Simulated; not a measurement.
# Ni2B4W4, PBE: a self-consistent calculation at fixed positions

Program: an electronic-structure code (development build), plane waves with its own PAW datasets. The cell is a known structure type with other elements put in, then strained and with its atoms displaced. It was generated, and needn't be a real material.

## Input

Lengths are in Å, energies in eV and positions fractional. Keys for the starting density, mixing and convergence are left out.

```yaml
crystal:
  lattice:
    - [5.584728, -0.001494, -0.017101]
    - [-0.001494, 5.649658, 0.013158]
    - [-0.00934, 0.007186, 3.051016]
  atoms:
    - { symbol: Ni, position: [0.980119, 0.98364, 0.014546] }
    - { symbol: Ni, position: [0.47389, 0.469675, 0.965117] }
    - { symbol: B, position: [0.357546, 0.8861, 0.965461] }
    - { symbol: B, position: [0.095598, 0.395336, 0.947742] }
    - { symbol: B, position: [0.633328, 0.099663, 0.992352] }
    - { symbol: B, position: [0.899466, 0.629398, 0.998389] }
    - { symbol: W, position: [0.217299, 0.70619, 0.510105] }
    - { symbol: W, position: [0.296028, 0.188446, 0.618099] }
    - { symbol: W, position: [0.816195, 0.35928, 0.501799] }
    - { symbol: W, position: [0.70525, 0.821709, 0.548455] }
kpoints:
  mp_grid: { grid: [3, 3, 6], shift: [0.0, 0.5, 0.5] }
magnetization:
  spin_polarized: false
scf:
  occupations: { method: fermi_dirac }
  lower_state_search: "off"
hamiltonian:
  pseudopotentials: { kind: paw }
  xc: pbe
basis:
  ecutwfc: 420
```

## Result

- Free energy: -53839.3468 eV per cell, -5383.9347 eV per atom (its zero depends on the PAW datasets)
- Energy extrapolated to zero smearing: -53839.2751 eV per cell
- Valence electrons: 104
- k-points at the start of the run: 27
- Spin: not polarised

Electrons near each atom are the smooth valence density's integral over a sphere (radii in Å: Ni 1.38, B 1.15, W 1.40). The spheres may overlap, only waves up to 11 Å⁻¹ are summed, and the values aren't ionic charges.

| Atom | Electrons |
|---|---|
| Ni 1 | 18.95 |
| Ni 2 | 18.84 |
| B 3 | 3.88 |
| B 4 | 3.84 |
| B 5 | 3.37 |
| B 6 | 3.73 |
| W 7 | 13.39 |
| W 8 | 13.40 |
| W 9 | 13.11 |
| W 10 | 13.23 |

Long-wave Fourier components of the smooth valence density, as its integral over the cell times exp(-iG·r), in electrons:

| h k l | d, Å | Re | Im |
|---|---|---|---|
| 0 1 0 | 5.650 | -0.65 | 0.93 |
| 1 0 0 | 5.585 | 1.44 | -1.41 |
| 1 -1 0 | 3.973 | 21.6 | -1.58 |
| 1 1 0 | 3.971 | 18.9 | 5.46 |
| 0 0 1 | 3.051 | 5.04 | 10.8 |
| 0 2 0 | 2.825 | 9.66 | 11.5 |
| 2 0 0 | 2.792 | 3.34 | 10.0 |
| 0 1 1 | 2.690 | 4.64 | -4.87 |
| 1 0 -1 | 2.684 | -3.86 | 4.07 |
| 0 1 -1 | 2.679 | -0.81 | -1.51 |
| 1 0 1 | 2.671 | 3.54 | -6.83 |
| 1 -2 0 | 2.521 | 14.5 | 4.48 |
| 1 2 0 | 2.520 | -12.0 | 3.64 |
| 2 -1 0 | 2.504 | -9.51 | 0.12 |

This state isn't known to be the ground state.
